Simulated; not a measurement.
# Dy2Cs2Se6Zn2, a composed functional: a self-consistent calculation at fixed positions

Program: an electronic-structure code (development build), plane waves with its own PAW datasets. The cell matches entry 4317672 of the Crystallography Open Database, at 0.989 times its volume per atom.

## Input

Lengths are in Å, energies in eV and positions fractional. Keys for the starting density, mixing and convergence are left out.

```yaml
crystal:
  lattice:
    - [2.05615878, 7.85316978, 0.0]
    - [2.05615878, -7.85316978, 0.0]
    - [0.0, 0.0, -10.86802591]
  atoms:
    - { symbol: Dy, position: [0.0, 0.0, 0.0] }
    - { symbol: Dy, position: [0.0, 0.0, 0.5] }
    - { symbol: Cs, position: [0.74096, 0.25904, 0.75] }
    - { symbol: Cs, position: [0.25904, 0.74096, 0.25] }
    - { symbol: Se, position: [0.38134, 0.61866, 0.94178] }
    - { symbol: Se, position: [0.61866, 0.38134, 0.44178] }
    - { symbol: Se, position: [0.61866, 0.38134, 0.05822] }
    - { symbol: Se, position: [0.38134, 0.61866, 0.55822] }
    - { symbol: Se, position: [0.05468, 0.94532, 0.75] }
    - { symbol: Se, position: [0.94532, 0.05468, 0.25] }
    - { symbol: Zn, position: [0.4601, 0.5399, 0.75] }
    - { symbol: Zn, position: [0.5399, 0.4601, 0.25] }
kpoints:
  mp_grid: { grid: [5, 5, 2], shift: [0.0, 0.0, 0.0] }
magnetization:
  spin_polarized: false
scf:
  occupations: { method: fermi_dirac }
  lower_state_search: "off"
hamiltonian:
  pseudopotentials: { kind: paw }
  xc:
    exchange: { pbe: { weight: 1.0, kappa: 1.255, mu: 0.2495 } }
    correlation: pbe
basis:
  ecutwfc: 420
```

## Result

- Free energy: -72341.0785 eV per cell, -6028.4232 eV per atom (its zero depends on the PAW datasets)
- Energy extrapolated to zero smearing: -72340.3295 eV per cell
- Valence electrons: 178
- k-points at the start of the run: 18
- Spin: not polarised

Electrons near each atom are the smooth valence density's integral over a sphere (radii in Å: Dy 1.40, Cs 1.40, Se 1.40, Zn 1.40). The spheres may overlap, only waves up to 11 Å⁻¹ are summed, and the values aren't ionic charges.

| Atom | Electrons |
|---|---|
| Dy 1 | 17.86 |
| Dy 2 | 17.86 |
| Cs 3 | 6.69 |
| Cs 4 | 6.69 |
| Se 5 | 15.11 |
| Se 6 | 15.11 |
| Se 7 | 15.11 |
| Se 8 | 15.11 |
| Se 9 | 15.14 |
| Se 10 | 15.14 |
| Zn 11 | 11.37 |
| Zn 12 | 11.37 |

Long-wave Fourier components of the smooth valence density, as its integral over the cell times exp(-iG·r), in electrons:

| h k l | d, Å | Re | Im |
|---|---|---|---|
| 1 -1 0 | 7.853 | 69.6 | 0.00 |
| 1 -1 1 | 6.365 | -11.3 | 0.00 |
| 1 -1 -1 | 6.365 | 11.3 | 0.00 |
| 0 0 2 | 5.434 | 14.3 | 0.00 |
| 1 -1 2 | 4.468 | 6.99 | 0.00 |
| 1 -1 -2 | 4.468 | 6.99 | 0.00 |
| 0 1 0 | 3.978 | -2.71 | 0.00 |
| 1 0 0 | 3.978 | -2.71 | 0.00 |
| 2 -2 0 | 3.927 | 3.59 | 0.00 |
| 0 1 1 | 3.736 | -16.4 | 0.00 |
| 0 1 -1 | 3.736 | 16.4 | 0.00 |
| 1 0 1 | 3.736 | 16.4 | 0.00 |
| 1 0 -1 | 3.736 | -16.4 | 0.00 |
| 2 -2 1 | 3.693 | 3.84 | 0.00 |

This state isn't known to be the ground state.
